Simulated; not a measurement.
# CsHgF3, r2SCAN: a self-consistent calculation at fixed positions

Program: an electronic-structure code (development build), plane waves with its own PAW datasets. The cell matches entry 1527533 of the Crystallography Open Database, at 1.025 times its volume per atom.

## Input

Lengths are in Å, energies in eV and positions fractional. Keys for the starting density, mixing and convergence are left out.

```yaml
crystal:
  lattice:
    - [4.607108, 0.0, 0.0]
    - [0.0, 4.607108, 0.0]
    - [0.0, 0.0, 4.607108]
  atoms:
    - { symbol: Cs, position: [0.0, 0.0, 0.0] }
    - { symbol: Hg, position: [0.5, 0.5, 0.5] }
    - { symbol: F, position: [0.0, 0.5, 0.5] }
    - { symbol: F, position: [0.5, 0.0, 0.5] }
    - { symbol: F, position: [0.5, 0.5, 0.0] }
kpoints:
  mp_grid: { grid: [4, 4, 4], shift: [0.5, 0.5, 0.5] }
magnetization:
  spin_polarized: false
scf:
  occupations: { method: methfessel_paxton, width: 0.038 }
  lower_state_search: "off"
hamiltonian:
  pseudopotentials: { kind: paw }
  xc: r2scan
basis:
  ecutwfc: 500
```

## Result

- Free energy: -21945.3237 eV per cell, -4389.0647 eV per atom (its zero depends on the PAW datasets)
- Energy extrapolated to zero smearing: -21945.3237 eV per cell
- Valence electrons: 50
- k-points at the start of the run: 4
- Spin: not polarised

Electrons near each atom are the smooth valence density's integral over a sphere (radii in Å: Cs 1.40, Hg 1.40, F 0.96). The spheres may overlap, only waves up to 11 Å⁻¹ are summed, and the values aren't ionic charges.

| Atom | Electrons |
|---|---|
| Cs 1 | 6.68 |
| Hg 2 | 18.35 |
| F 3 | 6.69 |
| F 4 | 6.69 |
| F 5 | 6.69 |

Long-wave Fourier components of the smooth valence density, as its integral over the cell times exp(-iG·r), in electrons:

| h k l | d, Å | Re | Im |
|---|---|---|---|
| 0 0 1 | 4.607 | -17.0 | 0.00 |
| 0 1 0 | 4.607 | -17.0 | 0.00 |
| 1 0 0 | 4.607 | -17.0 | 0.00 |
| 0 1 1 | 3.258 | 11.0 | 0.00 |
| 0 1 -1 | 3.258 | 11.0 | 0.00 |
| 1 0 1 | 3.258 | 11.0 | 0.00 |
| 1 0 -1 | 3.258 | 11.0 | 0.00 |
| 1 1 0 | 3.258 | 11.0 | 0.00 |
| 1 -1 0 | 3.258 | 11.0 | 0.00 |
| 1 1 1 | 2.660 | 6.39 | 0.00 |
| 1 1 -1 | 2.660 | 6.39 | 0.00 |
| 1 -1 1 | 2.660 | 6.39 | 0.00 |
| 1 -1 -1 | 2.660 | 6.39 | 0.00 |
| 0 0 2 | 2.304 | 24.8 | 0.00 |

This state isn't known to be the ground state.
